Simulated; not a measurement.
# Sr2O6NH3, PBE: a self-consistent calculation at fixed positions

Program: an electronic-structure code (development build), plane waves with its own PAW datasets. The cell is strained, with displaced atoms. It was generated, and needn't be a real material.

## Input

Lengths are in Å, energies in eV and positions fractional. Keys for the starting density, mixing and convergence are left out.

```yaml
crystal:
  lattice:
    - [3.079763, 5.559756, 0.088185]
    - [-3.346413, 5.713706, -0.059259]
    - [0.079452, 0.008999, 3.51987]
  atoms:
    - { symbol: Sr, position: [0.657321, 0.672377, 0.003425] }
    - { symbol: Sr, position: [0.337578, 0.330776, 0.00188] }
    - { symbol: O, position: [0.004922, 0.187364, 0.994716] }
    - { symbol: O, position: [0.189102, 0.806772, 0.995102] }
    - { symbol: O, position: [0.808281, 0.001607, 0.997409] }
    - { symbol: "N", position: [0.003442, 0.99974, 0.996776] }
    - { symbol: O, position: [0.453154, 0.000112, 0.490639] }
    - { symbol: O, position: [8.9e-05, 0.54816, 0.499508] }
    - { symbol: O, position: [0.550697, 0.453927, 0.494915] }
    - { symbol: H, position: [0.306999, 0.998544, 0.499617] }
    - { symbol: H, position: [0.99906, 0.691323, 0.51042] }
    - { symbol: H, position: [0.69505, 0.304376, 0.503189] }
kpoints:
  mp_grid: { grid: [4, 3, 5], shift: [0.0, 0.5, 0.5] }
magnetization:
  spin_polarized: false
scf:
  occupations: { method: fermi_dirac }
  lower_state_search: "off"
hamiltonian:
  pseudopotentials: { kind: paw }
  xc: pbe
basis:
  ecutwfc: 420
```

## Result

- Free energy: -10928.2209 eV per cell, -910.6851 eV per atom (its zero depends on the PAW datasets)
- Energy extrapolated to zero smearing: -10928.2209 eV per cell
- Valence electrons: 64
- k-points at the start of the run: 31
- Spin: not polarised

Electrons near each atom are the smooth valence density's integral over a sphere (radii in Å: Sr 1.40, O 0.95, N 1.02, H 0.66). The spheres may overlap, only waves up to 11 Å⁻¹ are summed, and the values aren't ionic charges.

| Atom | Electrons |
|---|---|
| Sr 1 | 8.11 |
| Sr 2 | 8.10 |
| O 3 | 6.01 |
| O 4 | 6.08 |
| O 5 | 6.05 |
| N 6 | 6.98 |
| O 7 | 5.89 |
| O 8 | 5.88 |
| O 9 | 5.87 |
| H 10 | 1.17 |
| H 11 | 1.13 |
| H 12 | 1.12 |

Long-wave Fourier components of the smooth valence density, as its integral over the cell times exp(-iG·r), in electrons:

| h k l | d, Å | Re | Im |
|---|---|---|---|
| 0 1 0 | 5.693 | 1.37 | 0.16 |
| 1 1 0 | 5.632 | 1.18 | -0.13 |
| 1 0 0 | 5.464 | 0.54 | -0.20 |
| 0 0 1 | 3.517 | 12.1 | -0.15 |
| 1 2 0 | 3.310 | 7.24 | -1.48 |
| 1 -1 0 | 3.208 | 7.15 | -1.38 |
| 2 1 0 | 3.175 | 7.03 | 1.78 |
| 0 1 -1 | 3.043 | 10.3 | -0.15 |
| 1 0 1 | 3.016 | 9.68 | 0.42 |
| 1 1 1 | 2.992 | 10.0 | 0.58 |
| 1 1 -1 | 2.974 | 10.1 | -0.36 |
| 0 1 1 | 2.944 | 10.1 | 0.19 |
| 1 0 -1 | 2.902 | 9.40 | -1.11 |
| 0 2 0 | 2.846 | 7.43 | -0.33 |

This state isn't known to be the ground state.
